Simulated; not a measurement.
# ZnBr2, PBEsol: a self-consistent calculation at fixed positions

Program: an electronic-structure code (development build), plane waves with its own PAW datasets. The cell matches entry 9009135 of the Crystallography Open Database, at 0.990 times its volume per atom.

## Input

Lengths are in Å, energies in eV and positions fractional. Keys for the starting density, mixing and convergence are left out.

```yaml
crystal:
  lattice:
    - [1.95363297, 1.12793398, 6.22304865]
    - [-1.95363297, 1.12793398, 6.22304865]
    - [0.0, -2.255858, 6.22304865]
  atoms:
    - { symbol: Zn, position: [0.0, 0.0, 0.0] }
    - { symbol: Br, position: [0.25, 0.25, 0.25] }
    - { symbol: Br, position: [0.75, 0.75, 0.75] }
kpoints:
  mp_grid: { grid: [5, 5, 5], shift: [0.0, 0.0, 0.0] }
magnetization:
  spin_polarized: false
scf:
  occupations: { method: fermi_dirac, width: 0.0417 }
  lower_state_search: "off"
hamiltonian:
  pseudopotentials: { kind: paw }
  xc: pbesol
basis:
  ecutwfc: 420
```

## Result

- Free energy: -8756.0356 eV per cell, -2918.6785 eV per atom (its zero depends on the PAW datasets)
- Energy extrapolated to zero smearing: -8756.0356 eV per cell
- Valence electrons: 26
- k-points at the start of the run: 19
- Spin: not polarised

Electrons near each atom are the smooth valence density's integral over a sphere (radii in Å: Zn 1.40, Br 1.40). The spheres may overlap, only waves up to 11 Å⁻¹ are summed, and the values aren't ionic charges.

| Atom | Electrons |
|---|---|
| Zn 1 | 10.85 |
| Br 2 | 6.00 |
| Br 3 | 6.00 |

Long-wave Fourier components of the smooth valence density, as its integral over the cell times exp(-iG·r), in electrons:

| h k l | d, Å | Re | Im |
|---|---|---|---|
| 1 1 1 | 6.223 | 10.7 | 0.00 |
| 1 0 0 | 3.329 | 8.77 | 0.00 |
| 0 0 1 | 3.329 | 8.77 | 0.00 |
| 0 1 0 | 3.329 | 8.77 | 0.00 |
| 1 0 1 | 3.181 | 2.30 | 0.00 |
| 0 1 1 | 3.181 | 2.30 | 0.00 |
| 1 1 0 | 3.181 | 2.30 | 0.00 |
| 2 2 2 | 3.111 | 2.49 | 0.00 |
| 1 1 2 | 2.740 | 12.6 | 0.00 |
| 2 1 1 | 2.740 | 12.6 | 0.00 |
| 1 2 1 | 2.740 | 12.6 | 0.00 |
| 2 1 2 | 2.507 | 7.46 | 0.00 |
| 1 2 2 | 2.507 | 7.46 | 0.00 |
| 2 2 1 | 2.507 | 7.46 | 0.00 |

This state isn't known to be the ground state.
